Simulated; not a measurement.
# CsHg, PBE: a self-consistent calculation at fixed positions

Program: an electronic-structure code (development build), plane waves with its own PAW datasets. The cell is a known structure type with other elements put in, then strained and with its atoms displaced. It was generated, and needn't be a real material.

## Input

Lengths are in Å, energies in eV and positions fractional. Keys for the starting density, mixing and convergence are left out.

```yaml
crystal:
  lattice:
    - [0.019389, 3.506068, 3.477607]
    - [3.391249, 0.117551, 3.379445]
    - [3.470059, 3.486715, 0.038742]
  atoms:
    - { symbol: Cs, position: [0.249119, 0.260995, 0.226683] }
    - { symbol: Hg, position: [0.011272, 0.004393, 0.99002] }
kpoints:
  mp_grid: { grid: [5, 5, 5], shift: [0.0, 0.0, 0.0] }
magnetization:
  spin_polarized: false
scf:
  occupations: { method: fermi_dirac }
  lower_state_search: "off"
hamiltonian:
  pseudopotentials: { kind: paw }
  xc: pbe
basis:
  ecutwfc: 420
```

## Result

- Free energy: -19482.4797 eV per cell, -9741.2398 eV per atom (its zero depends on the PAW datasets)
- Energy extrapolated to zero smearing: -19482.4474 eV per cell
- Valence electrons: 29
- k-points at the start of the run: 63
- Spin: not polarised

Electrons near each atom are the smooth valence density's integral over a sphere (radii in Å: Cs 1.40, Hg 1.40). The spheres may overlap, only waves up to 11 Å⁻¹ are summed, and the values aren't ionic charges.

| Atom | Electrons |
|---|---|
| Cs 1 | 6.80 |
| Hg 2 | 18.71 |

Long-wave Fourier components of the smooth valence density, as its integral over the cell times exp(-iG·r), in electrons:

| h k l | d, Å | Re | Im |
|---|---|---|---|
| 1 1 1 | 4.018 | 14.8 | 4.08 |
| 1 0 0 | 3.989 | 15.2 | -5.67 |
| 0 0 1 | 3.958 | 15.8 | -3.56 |
| 0 1 0 | 3.839 | 14.6 | -4.79 |
| 1 0 1 | 3.434 | 10.1 | -0.69 |
| 0 1 1 | 3.420 | 10.0 | 0.20 |
| 1 1 0 | 3.407 | 9.94 | -1.11 |
| 2 1 1 | 2.469 | 12.1 | -0.94 |
| 1 1 2 | 2.459 | 12.0 | 0.69 |
| 1 0 -1 | 2.436 | 11.8 | -1.60 |
| 1 2 1 | 2.392 | 11.5 | -0.60 |
| 1 -1 0 | 2.389 | 11.5 | -0.32 |
| 0 1 -1 | 2.371 | 11.3 | -1.21 |
| 2 1 2 | 2.106 | 8.59 | -1.21 |

This state isn't known to be the ground state.
